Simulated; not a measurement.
# Sn2As2SrI, r2SCAN0: a self-consistent calculation at fixed positions

Program: an electronic-structure code (development build), plane waves with its own PAW datasets. The cell is a crystal's, with a point defect. It was generated, and needn't be a real material.

## Input

Lengths are in Å, energies in eV and positions fractional. Keys for the starting density, mixing and convergence are left out.

```yaml
crystal:
  lattice:
    - [2.294118, 3.9587, 0.0266]
    - [-2.325305, 3.976705, 0.00646]
    - [0.053077, -2.604684, 9.884974]
  atoms:
    - { symbol: Sn, position: [0.070483, 0.955613, 0.005728] }
    - { symbol: Sn, position: [0.545021, 0.649559, 0.775549] }
    - { symbol: As, position: [0.400501, 0.361751, 0.172366] }
    - { symbol: As, position: [0.209077, 0.197826, 0.585251] }
    - { symbol: Sr, position: [0.787778, 0.783199, 0.354974] }
    - { symbol: I, position: [0.152472, 0.351988, 0.902325] }
kpoints:
  mp_grid: { grid: [3, 3, 1], shift: [0, 0, 0] }
magnetization:
  spin_polarized: false
scf:
  occupations: { method: fermi_dirac }
hamiltonian:
  pseudopotentials: { kind: paw }
  xc: r2scan0
basis:
  ecutwfc: 500
```

## Result

The hybrid ran on the mesh above. Its free energy and density were then corrected to a 5×5×2 mesh, by adding the change that an r2SCAN run showed between the two meshes.

- Free energy: -32883.2722 eV per cell, -5480.5454 eV per atom (its zero depends on the PAW datasets)
- Valence electrons: 85
- k-points at the start of the run: 5
- Spin: not polarised

Electrons near each atom are the smooth valence density's integral over a sphere (radii in Å: Sn 1.40, As 1.40, Sr 1.40, I 1.40). The spheres may overlap, only waves up to 11 Å⁻¹ are summed, and the values aren't ionic charges.

| Atom | Electrons |
|---|---|
| Sn 1 | 12.38 |
| Sn 2 | 12.20 |
| As 3 | 14.00 |
| As 4 | 13.78 |
| Sr 5 | 7.93 |
| I 6 | 15.46 |

Long-wave Fourier components of the smooth valence density, as its integral over the cell times exp(-iG·r), in electrons:

| h k l | d, Å | Re | Im |
|---|---|---|---|
| 0 0 1 | 9.896 | 17.1 | 9.19 |
| 0 0 2 | 4.948 | 2.32 | 0.33 |
| 0 1 0 | 3.968 | -6.19 | -13.4 |
| 1 0 0 | 3.949 | 1.33 | -23.9 |
| 1 1 -1 | 3.928 | -12.1 | 12.2 |
| 0 1 -1 | 3.871 | -5.09 | 0.44 |
| 1 1 0 | 3.841 | -13.1 | -2.62 |
| 1 0 -1 | 3.832 | -1.92 | -11.9 |
| 1 0 1 | 3.524 | 11.5 | -5.05 |
| 0 1 1 | 3.520 | -4.67 | -4.20 |
| 1 1 -2 | 3.487 | -5.28 | 4.68 |
| 0 1 -2 | 3.326 | 30.9 | -4.07 |
| 1 1 1 | 3.312 | 33.3 | 0.97 |
| 0 0 3 | 3.299 | -3.89 | 11.7 |

This state isn't known to be the ground state.
